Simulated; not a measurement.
# Pr4Sn2Zn10, RPBE: a self-consistent calculation at fixed positions

Program: an electronic-structure code (development build), plane waves with its own PAW datasets. The cell is a slab in vacuum. It was generated, and needn't be a real material.

## Input

Lengths are in Å, energies in eV and positions fractional. Keys for the starting density, mixing and convergence are left out.

```yaml
crystal:
  lattice:
    - [4.575181, 0.0, 0.0]
    - [2.289166, 8.515146, 0.0]
    - [0.0, 0.0, 25.49200418]
  atoms:
    - { symbol: Pr, position: [0.884624, 0.34629, 0.5970322] }
    - { symbol: Pr, position: [0.18389, 0.556023, 0.42538396] }
    - { symbol: Pr, position: [0.968692, 0.020388, 0.33343789] }
    - { symbol: Pr, position: [0.974418, 0.993903, 0.51969459] }
    - { symbol: Sn, position: [0.554876, 0.009343, 0.59684855] }
    - { symbol: Sn, position: [0.635965, 0.845018, 0.42783876] }
    - { symbol: Zn, position: [0.265127, 0.543421, 0.66656211] }
    - { symbol: Zn, position: [0.781149, 0.351354, 0.48343308] }
    - { symbol: Zn, position: [0.853662, 0.331628, 0.38055402] }
    - { symbol: Zn, position: [0.211847, 0.645121, 0.54860041] }
    - { symbol: Zn, position: [0.366061, 0.304538, 0.33659326] }
    - { symbol: Zn, position: [0.63281, 0.704715, 0.51454276] }
    - { symbol: Zn, position: [0.658923, 0.715024, 0.3392903] }
    - { symbol: Zn, position: [0.357116, 0.276918, 0.51700072] }
    - { symbol: Zn, position: [0.655746, 0.750904, 0.60807206] }
    - { symbol: Zn, position: [0.371134, 0.189632, 0.4221708] }
kpoints:
  mp_grid: { grid: [4, 2, 1], shift: [0.0, 0.0, 0.0] }
magnetization:
  spin_polarized: false
scf:
  occupations: { method: fermi_dirac }
  lower_state_search: "off"
hamiltonian:
  pseudopotentials: { kind: paw }
  xc: rpbe
efield:
  axis: 3
  dipole_correction: true
basis:
  ecutwfc: 420
```

## Result

- Free energy: -73083.4985 eV per cell, -4567.7187 eV per atom (its zero depends on the PAW datasets)
- Energy extrapolated to zero smearing: -73082.4290 eV per cell
- Valence electrons: 200
- k-points at the start of the run: 6
- Spin: not polarised

Electrons near each atom are the smooth valence density's integral over a sphere (radii in Å: Pr 1.40, Sn 1.40, Zn 1.40). The spheres may overlap, only waves up to 11 Å⁻¹ are summed, and the values aren't ionic charges.

| Atom | Electrons |
|---|---|
| Pr 1 | 10.36 |
| Pr 2 | 10.42 |
| Pr 3 | 10.34 |
| Pr 4 | 10.49 |
| Sn 5 | 12.52 |
| Sn 6 | 12.40 |
| Zn 7 | 10.87 |
| Zn 8 | 11.34 |
| Zn 9 | 11.35 |
| Zn 10 | 11.21 |
| Zn 11 | 11.22 |
| Zn 12 | 11.45 |
| Zn 13 | 11.04 |
| Zn 14 | 11.37 |
| Zn 15 | 11.39 |
| Zn 16 | 11.27 |

Long-wave Fourier components of the smooth valence density, as its integral over the cell times exp(-iG·r), in electrons:

| h k l | d, Å | Re | Im |
|---|---|---|---|
| 0 0 1 | 25.492 | -159 | -17.6 |
| 0 0 2 | 12.746 | 67.9 | 15.8 |
| 0 1 0 | 8.515 | -11.8 | -2.62 |
| 0 0 3 | 8.497 | 7.88 | 3.98 |
| 0 1 1 | 8.076 | -5.48 | -4.76 |
| 0 1 -1 | 8.076 | 22.1 | 8.98 |
| 0 1 2 | 7.080 | 17.7 | 2.25 |
| 0 1 -2 | 7.080 | -20.0 | -4.06 |
| 0 0 4 | 6.373 | -28.8 | -22.2 |
| 0 1 3 | 6.015 | -16.5 | 8.17 |
| 0 1 -3 | 6.015 | 10.6 | -8.51 |
| 0 1 4 | 5.102 | 3.56 | -14.2 |
| 0 1 -4 | 5.102 | -4.19 | 14.5 |
| 0 0 5 | 5.098 | 8.10 | 22.5 |

This state isn't known to be the ground state.
